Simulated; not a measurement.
# IrMn3N, PBE: a self-consistent calculation at fixed positions

Program: an electronic-structure code (development build), plane waves with its own PAW datasets. The cell matches entry 1009040 of the Crystallography Open Database, at 1.038 times its volume per atom.

## Input

Lengths are in Å, energies in eV and positions fractional. Keys for the starting density, mixing and convergence are left out.

```yaml
crystal:
  lattice:
    - [3.96149386, 0.0, 0.0]
    - [0.0, 3.96149386, 0.0]
    - [0.0, 0.0, 3.96149386]
  atoms:
    - { symbol: Ir, position: [0.0, 0.0, 0.0] }
    - { symbol: Mn, position: [0.0, 0.5, 0.5] }
    - { symbol: Mn, position: [0.5, 0.0, 0.5] }
    - { symbol: Mn, position: [0.5, 0.5, 0.0] }
    - { symbol: "N", position: [0.5, 0.5, 0.5] }
kpoints:
  mp_grid: { grid: [5, 5, 5], shift: [0.5, 0.5, 0.5] }
magnetization:
  spin_polarized: false
scf:
  occupations: { method: fermi_dirac, width: 0.0122 }
  lower_state_search: "off"
hamiltonian:
  pseudopotentials: { kind: paw }
  xc: pbe
basis:
  ecutwfc: 420
```

## Result

- Free energy: -24015.4663 eV per cell, -4803.0933 eV per atom (its zero depends on the PAW datasets)
- Energy extrapolated to zero smearing: -24015.4652 eV per cell
- Valence electrons: 67
- k-points at the start of the run: 10
- Spin: not polarised

Electrons near each atom are the smooth valence density's integral over a sphere (radii in Å: Ir 1.40, Mn 1.40, N 1.02). The spheres may overlap, only waves up to 11 Å⁻¹ are summed, and the values aren't ionic charges.

| Atom | Electrons |
|---|---|
| Ir 1 | 15.78 |
| Mn 2 | 14.83 |
| Mn 3 | 14.83 |
| Mn 4 | 14.83 |
| N 5 | 5.07 |

Long-wave Fourier components of the smooth valence density, as its integral over the cell times exp(-iG·r), in electrons:

| h k l | d, Å | Re | Im |
|---|---|---|---|
| 0 0 1 | 3.962 | -3.48 | 0.00 |
| 0 1 0 | 3.962 | -3.48 | 0.00 |
| 1 0 0 | 3.962 | -3.48 | 0.00 |
| 0 1 1 | 2.801 | 2.38 | 0.00 |
| 0 1 -1 | 2.801 | 2.38 | 0.00 |
| 1 0 1 | 2.801 | 2.38 | 0.00 |
| 1 0 -1 | 2.801 | 2.38 | 0.00 |
| 1 1 0 | 2.801 | 2.38 | 0.00 |
| 1 -1 0 | 2.801 | 2.38 | 0.00 |
| 1 1 1 | 2.287 | 29.9 | 0.00 |
| 1 1 -1 | 2.287 | 29.9 | 0.00 |
| 1 -1 1 | 2.287 | 29.9 | 0.00 |
| 1 -1 -1 | 2.287 | 29.9 | 0.00 |
| 0 0 2 | 1.981 | 29.7 | 0.00 |

This state isn't known to be the ground state.
